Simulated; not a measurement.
# La4F12, a composed functional: a self-consistent calculation at fixed positions

Program: an electronic-structure code (development build), plane waves with its own PAW datasets. The cell is a slab in vacuum. It was generated, and needn't be a real material.

## Input

Lengths are in Å, energies in eV and positions fractional. Keys for the starting density, mixing and convergence are left out.

```yaml
crystal:
  lattice:
    - [4.037932, 0.0, 0.0]
    - [0.018892, 7.550307, 0.0]
    - [0.0, 0.0, 23.68706726]
  atoms:
    - { symbol: La, position: [0.575322, 0.224256, 0.43056308] }
    - { symbol: La, position: [0.154422, 0.253084, 0.57902719] }
    - { symbol: La, position: [0.074326, 0.734563, 0.4700096] }
    - { symbol: La, position: [0.662862, 0.81591, 0.64115439] }
    - { symbol: F, position: [0.106167, 0.205223, 0.36156755] }
    - { symbol: F, position: [0.66505, 0.29297, 0.52146468] }
    - { symbol: F, position: [0.071031, 0.753477, 0.35884561] }
    - { symbol: F, position: [0.611244, 0.765761, 0.52304779] }
    - { symbol: F, position: [0.572924, 0.569915, 0.40502125] }
    - { symbol: F, position: [0.092812, 0.56486, 0.58139212] }
    - { symbol: F, position: [0.099696, 0.085053, 0.45849868] }
    - { symbol: F, position: [0.632736, 0.137022, 0.63161029] }
    - { symbol: F, position: [0.594836, 0.938019, 0.42366374] }
    - { symbol: F, position: [0.10966, 0.991284, 0.57973472] }
    - { symbol: F, position: [0.044711, 0.46475, 0.48241629] }
    - { symbol: F, position: [0.541251, 0.454727, 0.62779423] }
kpoints:
  mp_grid: { grid: [5, 3, 1], shift: [0.5, 0.0, 0.0] }
magnetization:
  spin_polarized: false
scf:
  occupations: { method: fermi_dirac, width: 0.0278 }
  lower_state_search: "off"
hamiltonian:
  pseudopotentials: { kind: paw }
  xc: { exchange: r2scan, correlation: pbesol }
efield:
  axis: 3
  dipole_correction: true
  amplitude: 0.121
basis:
  ecutwfc: 500
```

## Result

- Free energy: -34856.3690 eV per cell, -2178.5231 eV per atom (its zero depends on the PAW datasets)
- Energy extrapolated to zero smearing: -34856.3390 eV per cell
- Valence electrons: 128
- k-points at the start of the run: 8
- Spin: not polarised

Electrons near each atom are the smooth valence density's integral over a sphere (radii in Å: La 1.40, F 0.96). The spheres may overlap, only waves up to 11 Å⁻¹ are summed, and the values aren't ionic charges.

| Atom | Electrons |
|---|---|
| La 1 | 8.18 |
| La 2 | 8.30 |
| La 3 | 8.16 |
| La 4 | 7.95 |
| F 5 | 6.65 |
| F 6 | 6.81 |
| F 7 | 6.46 |
| F 8 | 6.77 |
| F 9 | 6.64 |
| F 10 | 6.73 |
| F 11 | 6.79 |
| F 12 | 6.76 |
| F 13 | 6.78 |
| F 14 | 6.85 |
| F 15 | 6.82 |
| F 16 | 6.72 |

Long-wave Fourier components of the smooth valence density, as its integral over the cell times exp(-iG·r), in electrons:

| h k l | d, Å | Re | Im |
|---|---|---|---|
| 0 0 1 | 23.687 | -107 | 5.02 |
| 0 0 2 | 11.844 | 55.8 | -5.48 |
| 0 0 3 | 7.896 | -4.04 | 0.72 |
| 0 1 0 | 7.550 | 2.39 | -3.80 |
| 0 1 1 | 7.194 | 0.73 | 2.76 |
| 0 1 -1 | 7.194 | -2.77 | 5.08 |
| 0 1 2 | 6.367 | -5.46 | -0.69 |
| 0 1 -2 | 6.367 | 1.67 | -6.16 |
| 0 0 4 | 5.922 | -24.2 | 6.10 |
| 0 1 3 | 5.457 | 8.45 | -3.31 |
| 0 1 -3 | 5.457 | -0.35 | 5.44 |
| 0 0 5 | 4.737 | 23.5 | -11.1 |
| 0 1 4 | 4.660 | -7.29 | 7.86 |
| 0 1 -4 | 4.660 | -1.40 | -2.59 |

This state isn't known to be the ground state.
